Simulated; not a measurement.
# S4CdRe2, PBE: a self-consistent calculation at fixed positions

Program: an electronic-structure code (development build), plane waves with its own PAW datasets. The cell is a known structure type with other elements put in, then strained and with its atoms displaced. It was generated, and needn't be a real material.

## Input

Lengths are in Å, energies in eV and positions fractional. Keys for the starting density, mixing and convergence are left out.

```yaml
crystal:
  lattice:
    - [-0.088446, 5.591094, -0.06293]
    - [5.463831, -0.088446, 0.022239]
    - [2.667068, 2.809684, -5.198618]
  atoms:
    - { symbol: S, position: [0.353929, 0.356963, 0.74053] }
    - { symbol: S, position: [0.590673, 0.079122, 0.31392] }
    - { symbol: S, position: [0.883944, 0.872565, 0.709315] }
    - { symbol: S, position: [0.119599, 0.651078, 0.266356] }
    - { symbol: Cd, position: [0.522255, 0.5148, 0.98419] }
    - { symbol: Re, position: [0.788088, 0.271218, 0.456427] }
    - { symbol: Re, position: [0.947024, 0.00203, 0.012684] }
kpoints:
  mp_grid: { grid: [4, 4, 4], shift: [0.0, 0.5, 0.5] }
magnetization:
  spin_polarized: false
scf:
  occupations: { method: fermi_dirac }
  lower_state_search: "off"
hamiltonian:
  pseudopotentials: { kind: paw }
  xc: pbe
basis:
  ecutwfc: 420
```

## Result

- Free energy: -33597.0153 eV per cell, -4799.5736 eV per atom (its zero depends on the PAW datasets)
- Energy extrapolated to zero smearing: -33596.9239 eV per cell
- Valence electrons: 74
- k-points at the start of the run: 32
- Spin: not polarised

Electrons near each atom are the smooth valence density's integral over a sphere (radii in Å: S 1.32, Cd 1.40, Re 1.40). The spheres may overlap, only waves up to 11 Å⁻¹ are summed, and the values aren't ionic charges.

| Atom | Electrons |
|---|---|
| S 1 | 5.35 |
| S 2 | 5.62 |
| S 3 | 5.52 |
| S 4 | 5.46 |
| Cd 5 | 18.92 |
| Re 6 | 13.77 |
| Re 7 | 13.52 |

Long-wave Fourier components of the smooth valence density, as its integral over the cell times exp(-iG·r), in electrons:

| h k l | d, Å | Re | Im |
|---|---|---|---|
| 0 0 1 | 5.177 | 13.8 | -2.24 |
| 1 0 1 | 4.964 | -4.81 | -8.57 |
| 1 0 0 | 4.872 | -2.73 | 16.3 |
| 0 1 0 | 4.846 | -5.03 | -8.91 |
| 0 1 1 | 4.816 | -6.68 | 9.37 |
| 1 -1 0 | 3.970 | 15.1 | 3.24 |
| 1 1 1 | 3.845 | 15.0 | -1.01 |
| 1 -1 1 | 3.183 | 31.1 | 15.5 |
| 1 -1 -1 | 3.118 | 30.0 | -12.3 |
| 1 1 2 | 3.102 | 30.9 | -7.92 |
| 1 1 0 | 3.072 | 27.5 | 6.85 |
| 1 0 2 | 2.966 | -8.33 | 7.57 |
| 0 1 -1 | 2.928 | -3.97 | 10.8 |
| 0 1 2 | 2.908 | -1.09 | -10.1 |

This state isn't known to be the ground state.
